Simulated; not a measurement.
# GeRb2Cl6, PBE: a self-consistent calculation at fixed positions

Program: an electronic-structure code (development build), plane waves with its own PAW datasets. The cell is a known structure type with other elements put in, at an estimated volume. It was generated, and needn't be a real material.

## Input

Lengths are in Å, energies in eV and positions fractional. Keys for the starting density, mixing and convergence are left out.

```yaml
crystal:
  lattice:
    - [0.0, 5.06822, 5.06822]
    - [5.06822, 0.0, 5.06822]
    - [5.06822, 5.06822, 0.0]
  atoms:
    - { symbol: Ge, position: [0.0, 0.0, 0.0] }
    - { symbol: Rb, position: [0.25, 0.25, 0.25] }
    - { symbol: Rb, position: [0.75, 0.75, 0.75] }
    - { symbol: Cl, position: [0.755, 0.245, 0.245] }
    - { symbol: Cl, position: [0.245, 0.755, 0.245] }
    - { symbol: Cl, position: [0.245, 0.755, 0.755] }
    - { symbol: Cl, position: [0.755, 0.245, 0.755] }
    - { symbol: Cl, position: [0.245, 0.245, 0.755] }
    - { symbol: Cl, position: [0.755, 0.755, 0.245] }
kpoints:
  mp_grid: { grid: [3, 3, 3], shift: [0.0, 0.0, 0.0] }
magnetization:
  spin_polarized: false
scf:
  occupations: { method: fermi_dirac }
  lower_state_search: "off"
hamiltonian:
  pseudopotentials: { kind: paw }
  xc: pbe
basis:
  ecutwfc: 420
```

## Result

- Free energy: -17318.5444 eV per cell, -1924.2827 eV per atom (its zero depends on the PAW datasets)
- Energy extrapolated to zero smearing: -17318.5416 eV per cell
- Valence electrons: 74
- k-points at the start of the run: 4
- Spin: not polarised

Electrons near each atom are the smooth valence density's integral over a sphere (radii in Å: Ge 1.40, Rb 1.40, Cl 1.28). The spheres may overlap, only waves up to 11 Å⁻¹ are summed, and the values aren't ionic charges.

| Atom | Electrons |
|---|---|
| Ge 1 | 12.58 |
| Rb 2 | 7.44 |
| Rb 3 | 7.44 |
| Cl 4 | 6.15 |
| Cl 5 | 6.15 |
| Cl 6 | 6.15 |
| Cl 7 | 6.15 |
| Cl 8 | 6.15 |
| Cl 9 | 6.15 |

Long-wave Fourier components of the smooth valence density, as its integral over the cell times exp(-iG·r), in electrons:

| h k l | d, Å | Re | Im |
|---|---|---|---|
| 0 0 1 | 5.852 | 13.3 | 0.00 |
| 0 1 0 | 5.852 | 13.3 | 0.00 |
| 1 0 0 | 5.852 | 13.3 | 0.00 |
| 1 1 1 | 5.852 | 13.3 | 0.00 |
| 0 1 1 | 5.068 | 9.73 | 0.00 |
| 1 0 1 | 5.068 | 9.73 | 0.00 |
| 1 1 0 | 5.068 | 9.73 | 0.00 |
| 1 2 1 | 3.584 | 11.7 | 0.00 |
| 2 1 1 | 3.584 | 11.7 | 0.00 |
| 0 1 -1 | 3.584 | 11.7 | 0.00 |
| 1 0 -1 | 3.584 | 11.7 | 0.00 |
| 1 1 2 | 3.584 | 11.7 | 0.00 |
| 1 -1 0 | 3.584 | 11.7 | 0.00 |
| 0 1 2 | 3.056 | 9.33 | 0.00 |

This state isn't known to be the ground state.
